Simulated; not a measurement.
# As4Pr2, r2SCAN +U with spin-orbit coupling: a self-consistent calculation at fixed positions

Program: an electronic-structure code (development build), plane waves with its own PAW datasets. The cell is a known structure type with other elements put in, then strained and with its atoms displaced. It was generated, and needn't be a real material.

## Input

Lengths are in Å, energies in eV and positions fractional. Keys for the starting density, mixing and convergence are left out.

```yaml
crystal:
  lattice:
    - [4.138355, 0.10103, 0.108601]
    - [0.10103, 3.901613, -0.139721]
    - [0.217641, -0.280009, 8.647287]
  atoms:
    - { symbol: As, position: [0.963195, 0.987901, 0.002204] }
    - { symbol: As, position: [0.499526, 0.557222, 0.004068] }
    - { symbol: As, position: [0.496319, 0.964678, 0.650693] }
    - { symbol: As, position: [0.972853, 0.538589, 0.362851] }
    - { symbol: Pr, position: [0.479458, 0.986484, 0.275369] }
    - { symbol: Pr, position: [0.062226, 0.47909, 0.712004] }
kpoints:
  mp_grid: { grid: [4, 5, 2], shift: [0.5, 0.5, 0.5] }
magnetization:
  noncollinear: true
  spin_orbit: true
scf:
  occupations: { method: fermi_dirac, width: 0.0723 }
hamiltonian:
  pseudopotentials: { kind: paw_fr }
  xc: r2scan
  hubbard:
    projectors: all-electron-ortho-atomic
    sites: [{ species: Pr, l: f, u: 4.16, j: 0.55 }]
basis:
  ecutwfc: 500
```

## Result

- Free energy: -33313.5010 eV per cell, -5552.2502 eV per atom (its zero depends on the PAW datasets)
- Energy extrapolated to zero smearing: -33313.4739 eV per cell
- Valence electrons: 86
- k-points at the start of the run: 20
- Spin: spinor wavefunctions, with every site's spin moment under 0.01 μB

Electrons near each atom are the smooth valence density's integral over a sphere (radii in Å: As 1.40, Pr 1.40). The spheres may overlap, only waves up to 11 Å⁻¹ are summed, and the values aren't ionic charges.

| Atom | Electrons |
|---|---|
| As 1 | 14.01 |
| As 2 | 14.05 |
| As 3 | 14.21 |
| As 4 | 14.15 |
| Pr 5 | 10.46 |
| Pr 6 | 10.48 |

Eigenvalues of the Hubbard occupation matrices (spin and orbital together):

- Pr 5 4f: 0.01 0.01 0.01 0.01 0.02 0.02 0.02 0.02 0.02 0.02 0.03 0.03 0.96 0.96
- Pr 6 4f: 0.01 0.01 0.01 0.01 0.01 0.01 0.02 0.02 0.02 0.02 0.04 0.04 0.95 0.95

Long-wave Fourier components of the smooth valence density, as its integral over the cell times exp(-iG·r), in electrons:

| h k l | d, Å | Re | Im |
|---|---|---|---|
| 0 0 1 | 8.622 | 6.20 | 0.00 |
| 0 0 2 | 4.311 | 3.15 | -1.68 |
| 1 0 0 | 4.130 | -1.04 | 0.38 |
| 0 1 0 | 3.891 | 0.80 | 10.0 |
| 1 0 1 | 3.806 | 2.14 | -1.75 |
| 1 0 -1 | 3.649 | -4.85 | 6.56 |
| 0 1 -1 | 3.644 | 0.27 | -1.97 |
| 0 1 1 | 3.457 | 3.46 | 5.69 |
| 1 0 2 | 3.066 | -0.51 | 20.5 |
| 0 1 -2 | 2.995 | -0.84 | 17.9 |
| 1 1 0 | 2.910 | -10.9 | -1.91 |
| 1 0 -2 | 2.905 | 4.59 | -11.0 |
| 0 0 3 | 2.874 | 42.9 | -2.74 |
| 0 1 2 | 2.793 | -1.80 | -11.0 |

A later search on this cell and these settings reached a state 692 meV per atom lower, so the state above isn't the ground state. An open f shell has many self-consistent states, and a run often ends in a higher one.
